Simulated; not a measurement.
# I2Li2O4H7, PBE: a self-consistent calculation at fixed positions

Program: an electronic-structure code (development build), plane waves with its own PAW datasets. The cell is a crystal's, with a point defect. It was generated, and needn't be a real material.

## Input

Lengths are in Å, energies in eV and positions fractional. Keys for the starting density, mixing and convergence are left out.

```yaml
crystal:
  lattice:
    - [5.544608, 0.00032, 0.003028]
    - [2.768398, 5.926619, 0.033116]
    - [0.931015, 2.794211, 5.969207]
  atoms:
    - { symbol: I, position: [0.262574, 0.126223, 0.237396] }
    - { symbol: I, position: [0.739066, 0.87434, 0.751616] }
    - { symbol: Li, position: [0.312108, 0.379217, 0.47797] }
    - { symbol: Li, position: [0.717091, 0.61164, 0.518867] }
    - { symbol: O, position: [0.990019, 0.719827, 0.303696] }
    - { symbol: O, position: [0.017183, 0.281953, 0.701437] }
    - { symbol: O, position: [0.60696, 0.491073, 0.290009] }
    - { symbol: O, position: [0.390812, 0.511618, 0.703346] }
    - { symbol: H, position: [0.977826, 0.885736, 0.313299] }
    - { symbol: H, position: [0.016497, 0.143466, 0.675708] }
    - { symbol: H, position: [0.798774, 0.372019, 0.290975] }
    - { symbol: H, position: [0.185715, 0.620882, 0.698202] }
    - { symbol: H, position: [0.583267, 0.628454, 0.135408] }
    - { symbol: H, position: [0.415709, 0.38483, 0.835475] }
    - { symbol: H, position: [0.033824, 0.210934, 0.873751] }
kpoints:
  mp_grid: { grid: [4, 4, 3], shift: [0.0, 0.5, 0.0] }
magnetization:
  spin_polarized: false
scf:
  occupations: { method: fermi_dirac }
  lower_state_search: "off"
hamiltonian:
  pseudopotentials: { kind: paw }
  xc: pbe
total_charge: 2
basis:
  ecutwfc: 420
```

## Result

- Free energy: -17823.0679 eV per cell, -1188.2045 eV per atom (its zero depends on the PAW datasets)
- Energy extrapolated to zero smearing: -17822.8767 eV per cell
- Valence electrons: 69
- k-points at the start of the run: 24
- Spin: not polarised

Electrons near each atom are the smooth valence density's integral over a sphere (radii in Å: I 1.40, Li 1.40, O 0.95, H 0.66). The spheres may overlap, only waves up to 11 Å⁻¹ are summed, and the values aren't ionic charges.

| Atom | Electrons |
|---|---|
| I 1 | 14.79 |
| I 2 | 14.76 |
| Li 3 | 2.87 |
| Li 4 | 2.93 |
| O 5 | 5.47 |
| O 6 | 5.89 |
| O 7 | 5.87 |
| O 8 | 5.97 |
| H 9 | 0.79 |
| H 10 | 0.97 |
| H 11 | 0.93 |
| H 12 | 0.86 |
| H 13 | 0.96 |
| H 14 | 1.32 |
| H 15 | 0.89 |

Long-wave Fourier components of the smooth valence density, as its integral over the cell times exp(-iG·r), in electrons:

| h k l | d, Å | Re | Im |
|---|---|---|---|
| 0 0 1 | 5.954 | -9.85 | 0.61 |
| 0 1 0 | 5.354 | 1.83 | -0.81 |
| 0 1 1 | 5.256 | -1.79 | -1.14 |
| 1 0 0 | 5.015 | 0.30 | -0.32 |
| 1 1 0 | 4.749 | -14.4 | -0.40 |
| 1 1 1 | 4.491 | -14.0 | -1.88 |
| 1 0 -1 | 3.951 | 15.0 | -1.51 |
| 1 0 1 | 3.729 | -16.0 | -0.04 |
| 0 1 -1 | 3.333 | 12.9 | -0.80 |
| 0 1 2 | 3.263 | -12.7 | -0.26 |
| 1 1 -1 | 3.235 | 10.1 | -0.95 |
| 1 2 1 | 3.211 | 5.02 | -0.28 |
| 1 -1 -1 | 3.126 | 27.7 | -0.06 |
| 1 -1 0 | 3.087 | 23.6 | 0.27 |

This state isn't known to be the ground state.
